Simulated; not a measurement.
# Rh2TbSi2, PBE: a self-consistent calculation at fixed positions

Program: an electronic-structure code (development build), plane waves with its own PAW datasets. The cell matches entry 1537997 of the Crystallography Open Database, at 1.014 times its volume per atom.

## Input

Lengths are in Å, energies in eV and positions fractional. Keys for the starting density, mixing and convergence are left out.

```yaml
crystal:
  lattice:
    - [-2.02800778, 2.02800778, 4.99843383]
    - [2.02800778, -2.02800778, 4.99843383]
    - [2.02800778, 2.02800778, -4.99843383]
  atoms:
    - { symbol: Rh, position: [0.75, 0.25, 0.5] }
    - { symbol: Rh, position: [0.25, 0.75, 0.5] }
    - { symbol: Tb, position: [0.0, 0.0, 0.0] }
    - { symbol: Si, position: [0.377, 0.377, 0.0] }
    - { symbol: Si, position: [0.623, 0.623, 0.0] }
kpoints:
  mp_grid: { grid: [5, 5, 6], shift: [0.0, 0.0, 0.0] }
magnetization:
  spin_polarized: true
scf:
  occupations: { method: fermi_dirac }
hamiltonian:
  pseudopotentials: { kind: paw }
  xc: pbe
basis:
  ecutwfc: 420
```

## Result

- Free energy: -24026.7156 eV per cell, -4805.3431 eV per atom (its zero depends on the PAW datasets)
- Energy extrapolated to zero smearing: -24026.6018 eV per cell
- Valence electrons: 61
- k-points at the start of the run: 48
- Spin: collinear
- Total spin moment of the cell: about 5.9 μB

Electrons near each atom are the smooth valence density's integral over a sphere (radii in Å: Rh 1.40, Tb 1.40, Si 1.40). The spheres may overlap, only waves up to 11 Å⁻¹ are summed, and the values aren't ionic charges. The spin moments are the program's own, from other spheres that don't overlap.

| Atom | Electrons | Spin moment, μB |
|---|---|---|
| Rh 1 | 16.57 | 0.02 |
| Rh 2 | 16.57 | 0.02 |
| Tb 3 | 16.74 | 5.87 |
| Si 4 | 3.89 | -0.01 |
| Si 5 | 3.89 | -0.01 |

Long-wave Fourier components of the smooth valence density, as its integral over the cell times exp(-iG·r), in electrons:

| h k l | d, Å | Re | Im |
|---|---|---|---|
| 1 1 -1 | 4.998 | -13.0 | 0.00 |
| 1 0 -1 | 3.758 | 10.9 | 0.00 |
| 0 1 0 | 3.758 | 10.9 | 0.00 |
| 0 1 -1 | 3.758 | 10.9 | 0.00 |
| 1 0 0 | 3.758 | 10.9 | 0.00 |
| 0 0 1 | 2.868 | -7.67 | 0.00 |
| 1 -1 0 | 2.868 | -7.67 | 0.00 |
| 1 2 -2 | 2.575 | 10.9 | 0.00 |
| 1 2 -1 | 2.575 | 10.9 | 0.00 |
| 2 1 -2 | 2.575 | 10.9 | 0.00 |
| 2 1 -1 | 2.575 | 10.9 | 0.00 |
| 2 2 -2 | 2.499 | 26.5 | 0.00 |
| 0 2 -1 | 2.488 | 27.5 | 0.00 |
| 1 1 0 | 2.488 | 27.5 | 0.00 |

This state isn't known to be the ground state. An open f shell has many self-consistent states, and a run often ends in a higher one.
